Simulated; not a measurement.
# Cu4Tb4Mg, r2SCAN: a self-consistent calculation at fixed positions

Program: an electronic-structure code (development build), plane waves with its own PAW datasets. The cell is a crystal's, with a point defect. It was generated, and needn't be a real material.

## Input

Lengths are in Å, energies in eV and positions fractional. Keys for the starting density, mixing and convergence are left out.

```yaml
crystal:
  lattice:
    - [7.914205, 0.000505, -0.014065]
    - [0.000505, 8.001965, -0.011629]
    - [-0.00694, -0.005738, 3.820978]
  atoms:
    - { symbol: Cu, position: [0.378026, 0.867659, 0.024336] }
    - { symbol: Cu, position: [0.113725, 0.393258, 0.005858] }
    - { symbol: Cu, position: [0.653227, 0.109635, 0.013791] }
    - { symbol: Cu, position: [0.89294, 0.610123, 0.045379] }
    - { symbol: Tb, position: [0.191715, 0.67491, 0.516248] }
    - { symbol: Tb, position: [0.313644, 0.164062, 0.463499] }
    - { symbol: Tb, position: [0.817964, 0.321558, 0.441686] }
    - { symbol: Tb, position: [0.676144, 0.832958, 0.502894] }
    - { symbol: Mg, position: [0.001203, 0.029162, 0.950482] }
kpoints:
  mp_grid: { grid: [3, 3, 5], shift: [0.5, 0.0, 0.0] }
magnetization:
  spin_polarized: false
scf:
  occupations: { method: fermi_dirac }
  lower_state_search: standard
hamiltonian:
  pseudopotentials: { kind: paw }
  xc: r2scan
basis:
  ecutwfc: 500
```

## Result

- Free energy: -68256.5690 eV per cell, -7584.0632 eV per atom (its zero depends on the PAW datasets)
- Energy extrapolated to zero smearing: -68256.2278 eV per cell
- Valence electrons: 162
- k-points at the start of the run: 23
- Spin: not polarised

Electrons near each atom are the smooth valence density's integral over a sphere (radii in Å: Cu 1.40, Tb 1.40, Mg 1.40). The spheres may overlap, only waves up to 11 Å⁻¹ are summed, and the values aren't ionic charges.

| Atom | Electrons |
|---|---|
| Cu 1 | 18.45 |
| Cu 2 | 18.47 |
| Cu 3 | 18.48 |
| Cu 4 | 18.45 |
| Tb 5 | 16.73 |
| Tb 6 | 16.71 |
| Tb 7 | 16.78 |
| Tb 8 | 16.72 |
| Mg 9 | 8.87 |

Long-wave Fourier components of the smooth valence density, as its integral over the cell times exp(-iG·r), in electrons:

| h k l | d, Å | Re | Im |
|---|---|---|---|
| 0 1 0 | 8.002 | 9.41 | 0.48 |
| 1 0 0 | 7.914 | 12.7 | 0.79 |
| 1 1 0 | 5.627 | -35.3 | -2.36 |
| 1 -1 0 | 5.627 | -46.1 | 9.28 |
| 0 2 0 | 4.001 | -14.5 | -3.43 |
| 2 0 0 | 3.957 | -28.3 | 0.66 |
| 0 0 1 | 3.821 | 18.0 | -12.9 |
| 1 2 0 | 3.571 | 13.9 | -3.40 |
| 1 -2 0 | 3.570 | 7.25 | 8.28 |
| 2 1 0 | 3.547 | -8.02 | 2.23 |
| 2 -1 0 | 3.547 | 5.45 | -4.66 |
| 0 1 -1 | 3.452 | 7.92 | -4.37 |
| 1 0 -1 | 3.446 | 7.23 | 1.64 |
| 0 1 1 | 3.444 | -0.46 | 2.53 |

This state isn't known to be the ground state.
